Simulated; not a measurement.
# LaNdO4, PBE +U with spin-orbit coupling: a self-consistent calculation at fixed positions

Program: an electronic-structure code (development build), plane waves with its own PAW datasets. The cell is a known structure type with other elements put in, at an estimated volume. It was generated, and needn't be a real material.

## Input

Lengths are in Å, energies in eV and positions fractional. Keys for the starting density, mixing and convergence are left out.

```yaml
crystal:
  lattice:
    - [2.770322, 2.970765, 0.0]
    - [2.770322, -2.970765, 0.0]
    - [0.0, 0.0, -5.822319]
  atoms:
    - { symbol: La, position: [0.0, 0.0, 0.0] }
    - { symbol: Nd, position: [0.5, 0.5, 0.5], spin: 3, spin_axis: [0.682, 0.73135, 0.0] }
    - { symbol: O, position: [0.5, 0.0, 0.75] }
    - { symbol: O, position: [0.0, 0.5, 0.25] }
    - { symbol: O, position: [0.5, 0.0, 0.25] }
    - { symbol: O, position: [0.0, 0.5, 0.75] }
kpoints:
  mp_grid: { grid: [5, 5, 3], shift: [0.0, 0.0, 0.5] }
magnetization:
  noncollinear: true
  spin_orbit: true
scf:
  occupations: { method: fermi_dirac }
hamiltonian:
  pseudopotentials: { kind: paw_fr }
  xc: pbe
  hubbard:
    projectors: all-electron-ortho-atomic
    sites: [{ species: Nd, l: f, u_eff: 2.31 }]
basis:
  ecutwfc: 420
```

## Result

- Free energy: -15868.9809 eV per cell, -2644.8301 eV per atom (its zero depends on the PAW datasets)
- Energy extrapolated to zero smearing: -15868.9034 eV per cell
- Valence electrons: 49
- k-points at the start of the run: 26
- Spin: spinor wavefunctions
- Total spin moment of the cell: about (0.8, -0.3, 0.0) μB

Electrons near each atom are the smooth valence density's integral over a sphere (radii in Å: La 1.40, Nd 1.40, O 0.95). The spheres may overlap, only waves up to 11 Å⁻¹ are summed, and the values aren't ionic charges. The spin moments are the program's own, under a smooth weight round each atom that overlaps its neighbours', so an atom can show some of a neighbour's spin and they needn't add up to the total.

| Atom | Electrons | Spin moment (x, y, z), μB |
|---|---|---|
| La 1 | 8.22 | -0.03, 0.01, 0.00 |
| Nd 2 | 11.35 | 2.35, -0.88, 0.00 |
| O 3 | 5.55 | -0.35, 0.14, 0.00 |
| O 4 | 5.54 | -0.40, 0.16, 0.00 |
| O 5 | 5.55 | -0.35, 0.14, 0.00 |
| O 6 | 5.54 | -0.40, 0.16, 0.00 |

Eigenvalues of the Hubbard occupation matrices (spin and orbital together):

- Nd 2 4f: 0.01 0.01 0.01 0.01 0.02 0.02 0.02 0.03 0.03 0.05 0.07 0.84 0.95 0.99

Long-wave Fourier components of the smooth valence density, as its integral over the cell times exp(-iG·r), in electrons:

| h k l | d, Å | Re | Im |
|---|---|---|---|
| 0 0 1 | 5.822 | -2.88 | 0.00 |
| 0 1 0 | 4.052 | -2.66 | 0.00 |
| 1 0 0 | 4.052 | -2.73 | 0.00 |
| 0 1 1 | 3.326 | 12.1 | 0.00 |
| 0 1 -1 | 3.326 | 12.1 | 0.00 |
| 1 0 1 | 3.326 | 12.1 | 0.00 |
| 1 0 -1 | 3.326 | 12.1 | 0.00 |
| 1 -1 0 | 2.971 | -7.50 | 0.00 |
| 0 0 2 | 2.911 | -7.56 | 0.00 |
| 1 1 0 | 2.770 | -7.76 | 0.00 |
| 1 -1 1 | 2.646 | -2.25 | 0.00 |
| 1 -1 -1 | 2.646 | -2.25 | 0.00 |
| 1 1 1 | 2.502 | -2.16 | 0.00 |
| 1 1 -1 | 2.502 | -2.16 | 0.00 |

This state isn't known to be the ground state. An open f shell has many self-consistent states, and a run often ends in a higher one.
